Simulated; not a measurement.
# ZnLiSb, a composed functional: a self-consistent calculation at fixed positions

Program: an electronic-structure code (development build), plane waves with its own PAW datasets. The cell is a known structure type with other elements put in, at an estimated volume. It was generated, and needn't be a real material.

## Input

Lengths are in Å, energies in eV and positions fractional. Keys for the starting density, mixing and convergence are left out.

```yaml
crystal:
  lattice:
    - [0.0, 2.789959, 2.789959]
    - [2.789959, 0.0, 2.789959]
    - [2.789959, 2.789959, 0.0]
  atoms:
    - { symbol: Zn, position: [0.75, 0.75, 0.75] }
    - { symbol: Li, position: [0.25, 0.25, 0.25] }
    - { symbol: Sb, position: [0.0, 0.0, 0.0] }
kpoints:
  mp_grid: { grid: [6, 6, 6], shift: [0.0, 0.0, 0.0] }
magnetization:
  spin_polarized: false
scf:
  occupations: { method: gaussian, width: 0.0375 }
  lower_state_search: "off"
hamiltonian:
  pseudopotentials: { kind: paw }
  xc: { exchange: b88, correlation: pbe }
basis:
  ecutwfc: 420
```

## Result

- Free energy: -10037.3966 eV per cell, -3345.7989 eV per atom (its zero depends on the PAW datasets)
- Energy extrapolated to zero smearing: -10037.3965 eV per cell
- Valence electrons: 30
- k-points at the start of the run: 16
- Spin: not polarised

Electrons near each atom are the smooth valence density's integral over a sphere (radii in Å: Zn 1.40, Li 1.40, Sb 1.40). The spheres may overlap, only waves up to 11 Å⁻¹ are summed, and the values aren't ionic charges.

| Atom | Electrons |
|---|---|
| Zn 1 | 11.92 |
| Li 2 | 3.53 |
| Sb 3 | 13.77 |

Long-wave Fourier components of the smooth valence density, as its integral over the cell times exp(-iG·r), in electrons:

| h k l | d, Å | Re | Im |
|---|---|---|---|
| 0 0 1 | 3.222 | 9.49 | 6.81 |
| 0 1 0 | 3.222 | 9.49 | 6.81 |
| 1 0 0 | 3.222 | 9.49 | 6.81 |
| 1 1 1 | 3.222 | 9.49 | -6.81 |
| 0 1 1 | 2.790 | -1.49 | 0.00 |
| 1 0 1 | 2.790 | -1.49 | 0.00 |
| 1 1 0 | 2.790 | -1.49 | 0.00 |
| 0 1 -1 | 1.973 | 13.4 | 0.00 |
| 1 0 -1 | 1.973 | 13.4 | 0.00 |
| 1 1 2 | 1.973 | 13.4 | 0.00 |
| 1 2 1 | 1.973 | 13.4 | 0.00 |
| 1 -1 0 | 1.973 | 13.4 | 0.00 |
| 2 1 1 | 1.973 | 13.4 | 0.00 |
| 0 1 2 | 1.682 | 4.57 | -4.05 |

This state isn't known to be the ground state.
